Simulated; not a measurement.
# KBeH3, r2SCAN: a self-consistent calculation at fixed positions

Program: an electronic-structure code (development build), plane waves with its own PAW datasets. The cell is a known structure type with other elements put in, then strained and with its atoms displaced. It was generated, and needn't be a real material.

## Input

Lengths are in Å, energies in eV and positions fractional. Keys for the starting density, mixing and convergence are left out.

```yaml
crystal:
  lattice:
    - [3.477562, -0.033452, -0.019424]
    - [-0.033452, 3.484182, -0.029187]
    - [-0.019424, -0.029187, 3.5065]
  atoms:
    - { symbol: K, position: [0.497912, 0.493908, 0.527492] }
    - { symbol: Be, position: [0.0371, 0.952768, 0.979474] }
    - { symbol: H, position: [0.985621, 0.013527, 0.565766] }
    - { symbol: H, position: [0.480387, 0.982894, 0.054355] }
    - { symbol: H, position: [0.022345, 0.493516, 0.997205] }
kpoints:
  mp_grid: { grid: [5, 5, 5], shift: [0.0, 0.5, 0.0] }
magnetization:
  spin_polarized: false
scf:
  occupations: { method: fermi_dirac, width: 0.1187 }
  lower_state_search: "off"
hamiltonian:
  pseudopotentials: { kind: paw }
  xc: r2scan
basis:
  ecutwfc: 500
```

## Result

- Free energy: -1683.7517 eV per cell, -336.7503 eV per atom (its zero depends on the PAW datasets)
- Energy extrapolated to zero smearing: -1683.7517 eV per cell
- Valence electrons: 14
- k-points at the start of the run: 63
- Spin: not polarised

Electrons near each atom are the smooth valence density's integral over a sphere (radii in Å: K 1.40, Be 1.31, H 0.66). The spheres may overlap, only waves up to 11 Å⁻¹ are summed, and the values aren't ionic charges.

| Atom | Electrons |
|---|---|
| K 1 | 8.05 |
| Be 2 | 2.03 |
| H 3 | 0.73 |
| H 4 | 0.71 |
| H 5 | 0.71 |

Long-wave Fourier components of the smooth valence density, as its integral over the cell times exp(-iG·r), in electrons:

| h k l | d, Å | Re | Im |
|---|---|---|---|
| 0 0 1 | 3.506 | -4.10 | 1.23 |
| 0 1 0 | 3.483 | -4.23 | 0.02 |
| 1 0 0 | 3.477 | -4.21 | -0.43 |
| 0 1 -1 | 2.492 | 3.58 | 0.91 |
| 1 -1 0 | 2.485 | 3.65 | -0.11 |
| 1 0 -1 | 2.483 | 3.76 | -0.17 |
| 1 0 1 | 2.455 | 3.60 | -0.37 |
| 0 1 1 | 2.450 | 3.62 | -0.20 |
| 1 1 0 | 2.437 | 3.61 | 0.13 |
| 1 -1 1 | 2.031 | -4.48 | 0.95 |
| 1 -1 -1 | 2.024 | -4.40 | -0.98 |
| 1 1 -1 | 2.020 | -4.29 | -1.18 |
| 1 1 1 | 1.983 | -4.32 | 0.70 |
| 0 0 2 | 1.753 | 3.00 | -1.28 |

This state isn't known to be the ground state.
